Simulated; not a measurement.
# CaO, r2SCAN: a self-consistent calculation at fixed positions

Program: an electronic-structure code (development build), plane waves with its own PAW datasets. The cell matches entry 9006740 of the Crystallography Open Database, at 1.021 times its volume per atom.

## Input

Lengths are in Å, energies in eV and positions fractional. Keys for the starting density, mixing and convergence are left out.

```yaml
crystal:
  lattice:
    - [0.0, 2.50178782, 2.50178782]
    - [2.50178782, 0.0, 2.50178782]
    - [2.50178782, 2.50178782, 0.0]
  atoms:
    - { symbol: Ca, position: [0.0, 0.0, 0.0] }
    - { symbol: O, position: [0.5, 0.5, 0.5] }
kpoints:
  mp_grid: { grid: [6, 6, 6], shift: [0.0, 0.0, 0.0] }
magnetization:
  spin_polarized: false
scf:
  occupations: { method: fermi_dirac, width: 0.054 }
  lower_state_search: "off"
hamiltonian:
  pseudopotentials: { kind: paw }
  xc: r2scan
basis:
  ecutwfc: 500
```

## Result

- Free energy: -2393.9454 eV per cell, -1196.9727 eV per atom (its zero depends on the PAW datasets)
- Energy extrapolated to zero smearing: -2393.9454 eV per cell
- Valence electrons: 16
- k-points at the start of the run: 16
- Spin: not polarised

Electrons near each atom are the smooth valence density's integral over a sphere (radii in Å: Ca 1.40, O 0.95). The spheres may overlap, only waves up to 11 Å⁻¹ are summed, and the values aren't ionic charges.

| Atom | Electrons |
|---|---|
| Ca 1 | 8.47 |
| O 2 | 5.64 |

Long-wave Fourier components of the smooth valence density, as its integral over the cell times exp(-iG·r), in electrons:

| h k l | d, Å | Re | Im |
|---|---|---|---|
| 0 0 1 | 2.889 | 0.97 | 0.00 |
| 0 1 0 | 2.889 | 0.97 | 0.00 |
| 1 0 0 | 2.889 | 0.97 | 0.00 |
| 1 1 1 | 2.889 | 0.97 | 0.00 |
| 0 1 1 | 2.502 | 8.76 | 0.00 |
| 1 0 1 | 2.502 | 8.76 | 0.00 |
| 1 1 0 | 2.502 | 8.76 | 0.00 |
| 1 2 1 | 1.769 | 5.32 | 0.00 |
| 2 1 1 | 1.769 | 5.32 | 0.00 |
| 0 1 -1 | 1.769 | 5.32 | 0.00 |
| 1 0 -1 | 1.769 | 5.32 | 0.00 |
| 1 1 2 | 1.769 | 5.32 | 0.00 |
| 1 -1 0 | 1.769 | 5.32 | 0.00 |
| 0 1 2 | 1.509 | 0.29 | 0.00 |

This state isn't known to be the ground state.
